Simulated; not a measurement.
# B4As4, PBE: a self-consistent calculation at fixed positions

Program: an electronic-structure code (development build), plane waves with its own PAW datasets. The cell is strained, with displaced atoms. It was generated, and needn't be a real material.

## Input

Lengths are in Å, energies in eV and positions fractional. Keys for the starting density, mixing and convergence are left out.

```yaml
crystal:
  lattice:
    - [-2.378068, 4.711484, 2.371908]
    - [2.36167, -2.354391, 4.724715]
    - [2.379313, 2.359498, -0.006267]
  atoms:
    - { symbol: B, position: [0.006331, 0.994611, 0.012299] }
    - { symbol: B, position: [0.990874, 0.508602, 0.517291] }
    - { symbol: B, position: [0.494089, 0.751059, 0.777625] }
    - { symbol: B, position: [0.508234, 0.252549, 0.252552] }
    - { symbol: As, position: [0.127887, 0.168181, 0.431579] }
    - { symbol: As, position: [0.141603, 0.693172, 0.892197] }
    - { symbol: As, position: [0.629321, 0.957289, 0.183842] }
    - { symbol: As, position: [0.628158, 0.43429, 0.676591] }
kpoints:
  mp_grid: { grid: [4, 3, 6], shift: [0.0, 0.0, 0.0] }
magnetization:
  spin_polarized: false
scf:
  occupations: { method: fermi_dirac }
  lower_state_search: "off"
hamiltonian:
  pseudopotentials: { kind: paw }
  xc: pbe
basis:
  ecutwfc: 420
```

## Result

- Free energy: -20047.3669 eV per cell, -2505.9209 eV per atom (its zero depends on the PAW datasets)
- Energy extrapolated to zero smearing: -20047.3638 eV per cell
- Valence electrons: 72
- k-points at the start of the run: 38
- Spin: not polarised

Electrons near each atom are the smooth valence density's integral over a sphere (radii in Å: B 1.15, As 1.40). The spheres may overlap, only waves up to 11 Å⁻¹ are summed, and the values aren't ionic charges.

| Atom | Electrons |
|---|---|
| B 1 | 3.23 |
| B 2 | 3.06 |
| B 3 | 3.12 |
| B 4 | 3.26 |
| As 5 | 14.61 |
| As 6 | 14.76 |
| As 7 | 14.67 |
| As 8 | 14.71 |

Long-wave Fourier components of the smooth valence density, as its integral over the cell times exp(-iG·r), in electrons:

| h k l | d, Å | Re | Im |
|---|---|---|---|
| 0 1 0 | 5.697 | 2.47 | -0.69 |
| 1 0 0 | 5.471 | -0.72 | -0.58 |
| 1 -1 0 | 4.336 | -1.42 | -1.87 |
| 1 1 0 | 3.645 | 3.41 | 0.42 |
| 0 0 1 | 3.212 | -1.51 | 1.98 |
| 1 0 1 | 3.196 | 0.92 | 1.32 |
| 0 1 1 | 2.861 | -2.64 | -3.08 |
| 1 -1 1 | 2.849 | -0.12 | 0.43 |
| 0 2 0 | 2.849 | 2.54 | -2.55 |
| 0 1 -1 | 2.739 | 9.00 | 37.6 |
| 2 0 0 | 2.735 | 1.87 | -37.6 |
| 1 1 1 | 2.730 | 2.94 | 37.0 |
| 1 -2 0 | 2.726 | 6.20 | 37.2 |
| 2 -1 0 | 2.650 | 1.42 | -0.64 |

This state isn't known to be the ground state.
